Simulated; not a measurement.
# Sm2Te2, LDA: a self-consistent calculation at fixed positions

Program: an electronic-structure code (development build), plane waves with its own PAW datasets. The cell matches entry 9008722 of the Crystallography Open Database, at 1.002 times its volume per atom.

## Input

Lengths are in Å, energies in eV and positions fractional. Keys for the starting density, mixing and convergence are left out.

```yaml
crystal:
  lattice:
    - [3.29924228, 3.29924228, 6.59848455]
    - [-3.29924228, 3.29924228, 0.0]
    - [3.29924228, 3.29924228, 0.0]
  atoms:
    - { symbol: Sm, position: [0.0, 0.0, 0.0] }
    - { symbol: Sm, position: [0.5, 0.5, 0.0] }
    - { symbol: Te, position: [0.0, 0.5, 0.5] }
    - { symbol: Te, position: [0.5, 0.0, 0.5] }
kpoints:
  mp_grid: { grid: [3, 4, 5], shift: [0.5, 0.5, 0.5] }
magnetization:
  spin_polarized: true
scf:
  occupations: { method: fermi_dirac }
hamiltonian:
  pseudopotentials: { kind: paw }
  xc: lda
basis:
  ecutwfc: 420
```

## Result

- Free energy: -29757.7882 eV per cell, -7439.4471 eV per atom (its zero depends on the PAW datasets)
- Energy extrapolated to zero smearing: -29757.5030 eV per cell
- Valence electrons: 64
- k-points at the start of the run: 16
- Spin: collinear
- Total spin moment of the cell: about 11.9 μB

Electrons near each atom are the smooth valence density's integral over a sphere (radii in Å: Sm 1.40, Te 1.40). The spheres may overlap, only waves up to 11 Å⁻¹ are summed, and the values aren't ionic charges. The spin moments are the program's own, from other spheres that don't overlap.

| Atom | Electrons | Spin moment, μB |
|---|---|---|
| Sm 1 | 13.71 | 5.80 |
| Sm 2 | 13.71 | 5.80 |
| Te 3 | 14.21 | -0.05 |
| Te 4 | 14.21 | -0.05 |

Long-wave Fourier components of the smooth valence density, as its integral over the cell times exp(-iG·r), in electrons:

| h k l | d, Å | Re | Im |
|---|---|---|---|
| 0 0 1 | 3.810 | -1.41 | 0.00 |
| 1 1 0 | 3.810 | -1.42 | 0.00 |
| 1 -1 0 | 3.810 | -1.42 | 0.00 |
| 2 0 1 | 3.810 | -1.42 | 0.00 |
| 1 1 1 | 3.299 | 39.5 | 0.00 |
| 1 -1 1 | 3.299 | 39.5 | 0.00 |
| 2 0 0 | 3.299 | 39.5 | 0.00 |
| 0 2 0 | 2.333 | 27.8 | 0.00 |
| 2 0 2 | 2.333 | 27.8 | 0.00 |
| 1 1 -1 | 2.333 | 27.8 | 0.00 |
| 1 -1 -1 | 2.333 | 27.8 | 0.00 |
| 3 1 1 | 2.333 | 27.8 | 0.00 |
| 3 -1 1 | 2.333 | 27.8 | 0.00 |
| 0 2 1 | 1.990 | -1.31 | 0.00 |

This state isn't known to be the ground state. An open f shell has many self-consistent states, and a run often ends in a higher one.
